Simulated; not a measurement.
# P2CuH2O6, r2SCAN: a self-consistent calculation at fixed positions

Program: an electronic-structure code (development build), plane waves with its own PAW datasets. The cell is a known structure type with other elements put in, at an estimated volume. It was generated, and needn't be a real material.

## Input

Lengths are in Å, energies in eV and positions fractional. Keys for the starting density, mixing and convergence are left out.

```yaml
crystal:
  lattice:
    - [5.42195466, 0.0, 0.0]
    - [-2.71097733, 4.6955545, 0.0]
    - [0.0, 0.0, 5.58307204]
  atoms:
    - { symbol: P, position: [0.3333, 0.6667, 0.298] }
    - { symbol: P, position: [0.6667, 0.3333, 0.702] }
    - { symbol: Cu, position: [0.0, 0.0, 0.0] }
    - { symbol: H, position: [0.3333, 0.6667, 0.554] }
    - { symbol: H, position: [0.6667, 0.3333, 0.446] }
    - { symbol: O, position: [0.18, 0.82, 0.214] }
    - { symbol: O, position: [0.18, 0.36, 0.214] }
    - { symbol: O, position: [0.64, 0.82, 0.214] }
    - { symbol: O, position: [0.82, 0.18, 0.786] }
    - { symbol: O, position: [0.82, 0.64, 0.786] }
    - { symbol: O, position: [0.36, 0.18, 0.786] }
kpoints:
  mp_grid: { grid: [4, 4, 3], shift: [0.0, 0.0, 0.5] }
magnetization:
  spin_polarized: false
scf:
  occupations: { method: fermi_dirac }
  lower_state_search: "off"
hamiltonian:
  pseudopotentials: { kind: paw }
  xc: r2scan
basis:
  ecutwfc: 500
```

## Result

- Free energy: -11588.4967 eV per cell, -1053.4997 eV per atom (its zero depends on the PAW datasets)
- Energy extrapolated to zero smearing: -11588.2724 eV per cell
- Valence electrons: 67
- k-points at the start of the run: 17
- Spin: not polarised

Electrons near each atom are the smooth valence density's integral over a sphere (radii in Å: P 1.39, Cu 1.40, H 0.66, O 0.95). The spheres may overlap, only waves up to 11 Å⁻¹ are summed, and the values aren't ionic charges.

| Atom | Electrons |
|---|---|
| P 1 | 8.94 |
| P 2 | 8.94 |
| Cu 3 | 18.40 |
| H 4 | 0.73 |
| H 5 | 0.73 |
| O 6 | 5.84 |
| O 7 | 5.84 |
| O 8 | 5.84 |
| O 9 | 5.84 |
| O 10 | 5.84 |
| O 11 | 5.84 |

Long-wave Fourier components of the smooth valence density, as its integral over the cell times exp(-iG·r), in electrons:

| h k l | d, Å | Re | Im |
|---|---|---|---|
| 0 0 1 | 5.583 | 20.9 | 0.00 |
| 0 1 0 | 4.696 | 15.1 | 0.00 |
| 1 0 0 | 4.696 | 15.1 | 0.00 |
| 1 -1 0 | 4.696 | 15.1 | 0.00 |
| 0 1 1 | 3.594 | 30.1 | 0.00 |
| 0 1 -1 | 3.594 | 3.92 | 0.00 |
| 1 0 1 | 3.594 | 3.92 | 0.00 |
| 1 0 -1 | 3.594 | 30.1 | 0.00 |
| 1 -1 1 | 3.594 | 30.1 | 0.00 |
| 1 -1 -1 | 3.594 | 3.93 | 0.00 |
| 0 0 2 | 2.792 | -10.0 | 0.00 |
| 1 1 0 | 2.711 | 9.50 | 0.00 |
| 1 -2 0 | 2.711 | 9.50 | 0.00 |
| 2 -1 0 | 2.711 | 9.50 | 0.00 |

This state isn't known to be the ground state.
